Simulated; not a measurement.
# Sr2V2O6, PBE: a self-consistent calculation at fixed positions

Program: an electronic-structure code (development build), plane waves with its own PAW datasets. The cell is strained, with displaced atoms. It was generated, and needn't be a real material.

## Input

Lengths are in Å, energies in eV and positions fractional. Keys for the starting density, mixing and convergence are left out.

```yaml
crystal:
  lattice:
    - [7.538509, 0.012931, -0.017225]
    - [0.006465, 3.701194, -0.023165]
    - [-0.008612, -0.023165, 3.749313]
  atoms:
    - { symbol: Sr, position: [0.216752, 0.525113, 0.471934] }
    - { symbol: Sr, position: [0.731067, 0.535245, 0.540428] }
    - { symbol: V, position: [0.985283, 0.988443, 0.040327] }
    - { symbol: V, position: [0.512347, 0.977067, 0.044399] }
    - { symbol: O, position: [0.247185, 0.002892, 0.02809] }
    - { symbol: O, position: [0.755956, 0.965045, 0.958781] }
    - { symbol: O, position: [0.991569, 0.498146, 0.048567] }
    - { symbol: O, position: [0.489348, 0.513727, 0.047489] }
    - { symbol: O, position: [0.018793, 0.001094, 0.486784] }
    - { symbol: O, position: [0.520363, 0.973977, 0.529271] }
kpoints:
  mp_grid: { grid: [3, 5, 5], shift: [0.5, 0.5, 0.5] }
magnetization:
  spin_polarized: false
scf:
  occupations: { method: fermi_dirac }
  lower_state_search: "off"
hamiltonian:
  pseudopotentials: { kind: paw }
  xc: pbe
basis:
  ecutwfc: 420
```

## Result

- Free energy: -16327.5527 eV per cell, -1632.7553 eV per atom (its zero depends on the PAW datasets)
- Energy extrapolated to zero smearing: -16327.5056 eV per cell
- Valence electrons: 82
- k-points at the start of the run: 38
- Spin: not polarised

Electrons near each atom are the smooth valence density's integral over a sphere (radii in Å: Sr 1.40, V 1.40, O 0.95). The spheres may overlap, only waves up to 11 Å⁻¹ are summed, and the values aren't ionic charges.

| Atom | Electrons |
|---|---|
| Sr 1 | 8.30 |
| Sr 2 | 8.34 |
| V 3 | 14.58 |
| V 4 | 14.15 |
| O 5 | 5.74 |
| O 6 | 5.89 |
| O 7 | 5.84 |
| O 8 | 5.82 |
| O 9 | 5.87 |
| O 10 | 5.82 |

Long-wave Fourier components of the smooth valence density, as its integral over the cell times exp(-iG·r), in electrons:

| h k l | d, Å | Re | Im |
|---|---|---|---|
| 1 0 0 | 7.538 | 1.06 | 2.03 |
| 2 0 0 | 3.769 | 17.2 | -4.61 |
| 0 0 1 | 3.749 | 16.2 | -6.64 |
| 0 1 0 | 3.701 | 17.0 | 6.41 |
| 1 0 -1 | 3.363 | 3.90 | 2.67 |
| 1 0 1 | 3.351 | -4.30 | -0.18 |
| 1 1 0 | 3.327 | -1.85 | -0.41 |
| 1 -1 0 | 3.318 | 1.56 | 3.26 |
| 2 0 -1 | 2.664 | 13.2 | 12.5 |
| 2 0 1 | 2.652 | 13.7 | -0.81 |
| 0 1 -1 | 2.650 | 13.9 | 1.65 |
| 2 1 0 | 2.645 | 14.2 | 0.22 |
| 2 -1 0 | 2.636 | 13.0 | -0.42 |
| 0 1 1 | 2.618 | 13.8 | -0.46 |

This state isn't known to be the ground state.
